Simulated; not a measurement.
# SmCl2, PBE +U with spin-orbit coupling: a self-consistent calculation at fixed positions

Program: an electronic-structure code (development build), plane waves with its own PAW datasets. The cell is a known structure type with other elements put in, at an estimated volume. It was generated, and needn't be a real material.

## Input

Lengths are in Å, energies in eV and positions fractional. Keys for the starting density, mixing and convergence are left out.

```yaml
crystal:
  lattice:
    - [0.0, 3.54107392, 3.54107392]
    - [3.54107392, 0.0, 3.54107392]
    - [3.54107392, 3.54107392, 0.0]
  atoms:
    - { symbol: Sm, position: [0.0, 0.0, 0.0] }
    - { symbol: Cl, position: [0.25, 0.25, 0.25] }
    - { symbol: Cl, position: [0.75, 0.75, 0.75] }
kpoints:
  mp_grid: { grid: [5, 5, 5], shift: [0.0, 0.0, 0.0] }
magnetization:
  noncollinear: true
  spin_orbit: true
scf:
  occupations: { method: fermi_dirac }
hamiltonian:
  pseudopotentials: { kind: paw_fr }
  xc: pbe
  hubbard:
    projectors: all-electron-ortho-atomic
    sites: [{ species: Sm, l: f, u_eff: 2.01 }]
basis:
  ecutwfc: 420
```

## Result

- Free energy: -10414.6332 eV per cell, -3471.5444 eV per atom (its zero depends on the PAW datasets)
- Energy extrapolated to zero smearing: -10414.6294 eV per cell
- Valence electrons: 30
- k-points at the start of the run: 10
- Spin: spinor wavefunctions, with every site's spin moment under 0.01 μB

Electrons near each atom are the smooth valence density's integral over a sphere (radii in Å: Sm 1.40, Cl 1.28). The spheres may overlap, only waves up to 11 Å⁻¹ are summed, and the values aren't ionic charges.

| Atom | Electrons |
|---|---|
| Sm 1 | 13.68 |
| Cl 2 | 6.24 |
| Cl 3 | 6.24 |

Eigenvalues of the Hubbard occupation matrices (spin and orbital together):

- Sm 1 4f: 0.00 0.00 0.00 0.00 0.00 0.00 0.01 0.01 0.99 0.99 0.99 0.99 0.99 0.99

Long-wave Fourier components of the smooth valence density, as the integral over the cell of the density times exp(-iG·r), in electrons:

| h k l | d, Å | Re | Im |
|---|---|---|---|
| 0 0 1 | 4.089 | 11.1 | 0.00 |
| 0 1 0 | 4.089 | 11.1 | 0.00 |
| 1 0 0 | 4.089 | 11.1 | 0.00 |
| 1 1 1 | 4.089 | 11.1 | 0.00 |
| 0 1 1 | 3.541 | 1.42 | 0.00 |
| 1 0 1 | 3.541 | 1.42 | 0.00 |
| 1 1 0 | 3.541 | 1.42 | 0.00 |
| 0 1 -1 | 2.504 | 12.5 | 0.00 |
| 1 0 -1 | 2.504 | 12.5 | 0.00 |
| 1 1 2 | 2.504 | 12.5 | 0.00 |
| 1 2 1 | 2.504 | 12.5 | 0.00 |
| 1 -1 0 | 2.504 | 12.5 | 0.00 |
| 2 1 1 | 2.504 | 12.5 | 0.00 |
| 0 1 2 | 2.135 | 5.90 | 0.00 |

A later search on this cell and these settings reached a state 1455 meV per atom lower, so the state above isn't the ground state. An open f shell has many self-consistent states, and a run often ends in a higher one.
